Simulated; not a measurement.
# O9Co3Nd3, PBE: a self-consistent calculation at fixed positions

Program: an electronic-structure code (development build), plane waves with its own PAW datasets. The cell is a slab in vacuum. It was generated, and needn't be a real material.

## Input

Lengths are in Å, energies in eV and positions fractional. Keys for the starting density, mixing and convergence are left out.

```yaml
crystal:
  lattice:
    - [3.769015, 0.0, 0.0]
    - [0.094523, 3.761095, 0.0]
    - [0.0, 0.0, 19.072593]
  atoms:
    - { symbol: O, position: [0.052487, 0.52769, 0.052548] }
    - { symbol: O, position: [0.007901, 0.489268, 0.244803] }
    - { symbol: O, position: [0.971162, 0.478118, 0.443824] }
    - { symbol: O, position: [0.495948, 0.996039, 0.04677] }
    - { symbol: O, position: [0.505115, 0.025961, 0.24969] }
    - { symbol: O, position: [0.515549, 0.007653, 0.446068] }
    - { symbol: O, position: [0.508534, 0.460941, 0.145481] }
    - { symbol: O, position: [0.489967, 0.481217, 0.345649] }
    - { symbol: O, position: [0.476035, 0.455783, 0.537133] }
    - { symbol: Co, position: [0.484493, 0.499142, 0.049852] }
    - { symbol: Co, position: [0.503966, 0.489205, 0.240055] }
    - { symbol: Co, position: [0.521436, 0.485524, 0.440974] }
    - { symbol: Nd, position: [0.974579, 0.00757, 0.144199] }
    - { symbol: Nd, position: [0.014153, 0.982547, 0.342421] }
    - { symbol: Nd, position: [0.965924, 0.987021, 0.545171] }
kpoints:
  mp_grid: { grid: [5, 5, 1], shift: [0.5, 0.5, 0.0] }
magnetization:
  spin_polarized: false
scf:
  occupations: { method: fermi_dirac }
  lower_state_search: "off"
hamiltonian:
  pseudopotentials: { kind: paw }
  xc: pbe
basis:
  ecutwfc: 420
```

## Result

- Free energy: -42478.2662 eV per cell, -2831.8844 eV per atom (its zero depends on the PAW datasets)
- Energy extrapolated to zero smearing: -42477.2882 eV per cell
- Valence electrons: 147
- k-points at the start of the run: 13
- Spin: not polarised

Electrons near each atom are the smooth valence density's integral over a sphere (radii in Å: O 0.95, Co 1.39, Nd 1.40). The spheres may overlap, only waves up to 11 Å⁻¹ are summed, and the values aren't ionic charges.

| Atom | Electrons |
|---|---|
| O 1 | 5.74 |
| O 2 | 5.70 |
| O 3 | 5.76 |
| O 4 | 5.62 |
| O 5 | 5.73 |
| O 6 | 5.71 |
| O 7 | 5.75 |
| O 8 | 5.70 |
| O 9 | 5.63 |
| Co 10 | 18.21 |
| Co 11 | 18.29 |
| Co 12 | 18.70 |
| Nd 13 | 11.46 |
| Nd 14 | 11.41 |
| Nd 15 | 11.46 |

Long-wave Fourier components of the smooth valence density, as its integral over the cell times exp(-iG·r), in electrons:

| h k l | d, Å | Re | Im |
|---|---|---|---|
| 0 0 1 | 19.073 | -16.0 | -74.4 |
| 0 0 2 | 9.536 | 20.3 | -10.6 |
| 0 0 3 | 6.357 | -11.1 | -16.7 |
| 0 0 4 | 4.768 | 19.7 | -11.6 |
| 0 0 5 | 3.814 | 2.53 | -30.5 |
| 1 0 0 | 3.768 | -31.7 | 1.96 |
| 0 1 0 | 3.761 | -30.8 | -5.37 |
| 1 0 1 | 3.696 | -3.14 | 13.2 |
| 1 0 -1 | 3.696 | -4.13 | -23.7 |
| 0 1 1 | 3.690 | -7.17 | 21.1 |
| 0 1 -1 | 3.690 | -0.36 | -16.4 |
| 1 0 2 | 3.504 | -8.45 | -1.37 |
| 1 0 -2 | 3.504 | -6.61 | 2.35 |
| 0 1 2 | 3.499 | -6.69 | -0.65 |

This state isn't known to be the ground state.
